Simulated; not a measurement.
# Co5S5Ba, LDA: a self-consistent calculation at fixed positions

Program: an electronic-structure code (development build), plane waves with its own PAW datasets. The system is an isolated atom, molecule or cluster in a periodic box.

## Input

Lengths are in Å, energies in eV and positions fractional. Keys for the starting density, mixing and convergence are left out.

```yaml
crystal:
  lattice:
    - [15.927212, 0.0, 0.0]
    - [0.0, 15.927212, 0.0]
    - [0.0, 0.0, 15.927212]
  atoms:
    - { symbol: Co, position: [0.361116697, 0.601136738, 0.362055628] }
    - { symbol: S, position: [0.362161495, 0.550568369, 0.5] }
    - { symbol: Co, position: [0.363206293, 0.601136738, 0.637944372] }
    - { symbol: Ba, position: [0.5, 0.713594753, 0.5] }
    - { symbol: Co, position: [0.636793707, 0.601136738, 0.362055628] }
    - { symbol: Co, position: [0.5, 0.5, 0.5] }
    - { symbol: S, position: [0.5, 0.362419533, 0.5] }
    - { symbol: S, position: [0.498955202, 0.550568369, 0.362055628] }
    - { symbol: S, position: [0.637838505, 0.550568369, 0.5] }
    - { symbol: Co, position: [0.638883303, 0.601136738, 0.637944372] }
    - { symbol: S, position: [0.501044798, 0.550568369, 0.637944372] }
kpoints:
  mp_grid: { grid: [1, 1, 1], shift: [0.0, 0.0, 0.0] }
magnetization:
  spin_polarized: false
scf:
  occupations: { method: fermi_dirac, width: 0.0103 }
  lower_state_search: "off"
hamiltonian:
  pseudopotentials: { kind: paw }
  xc: lda
basis:
  ecutwfc: 420
```

## Result

- Free energy: -35426.1994 eV per cell, -3220.5636 eV per atom (its zero depends on the PAW datasets)
- Energy extrapolated to zero smearing: -35426.1877 eV per cell
- Valence electrons: 125
- k-points at the start of the run: 1
- Spin: not polarised

Electrons near each atom are the smooth valence density's integral over a sphere (radii in Å: Co 1.39, S 1.32, Ba 1.40). The spheres may overlap, only waves up to 11 Å⁻¹ are summed, and the values aren't ionic charges.

| Atom | Electrons |
|---|---|
| Co 1 | 16.21 |
| S 2 | 5.18 |
| Co 3 | 16.21 |
| Ba 4 | 7.30 |
| Co 5 | 16.21 |
| Co 6 | 16.85 |
| S 7 | 5.03 |
| S 8 | 5.18 |
| S 9 | 5.18 |
| Co 10 | 16.21 |
| S 11 | 5.18 |

Long-wave Fourier components of the smooth valence density, as its integral over the cell times exp(-iG·r), in electrons:

| h k l | d, Å | Re | Im |
|---|---|---|---|
| 0 0 1 | 15.927 | -94.9 | 0.00 |
| 0 1 0 | 15.927 | -99.2 | 51.4 |
| 1 0 0 | 15.927 | -94.9 | 0.00 |
| 0 1 1 | 11.262 | 74.9 | -35.4 |
| 0 1 -1 | 11.262 | 74.9 | -35.4 |
| 1 0 1 | 11.262 | 73.5 | 0.00 |
| 1 0 -1 | 11.262 | 74.0 | 0.00 |
| 1 1 0 | 11.262 | 74.9 | -35.5 |
| 1 -1 0 | 11.262 | 74.9 | 35.5 |
| 1 1 1 | 9.196 | -57.6 | 24.5 |
| 1 1 -1 | 9.196 | -58.0 | 24.8 |
| 1 -1 1 | 9.196 | -57.6 | -24.5 |
| 1 -1 -1 | 9.196 | -58.0 | -24.8 |
| 0 0 2 | 7.964 | 28.4 | 0.00 |

This state isn't known to be the ground state.
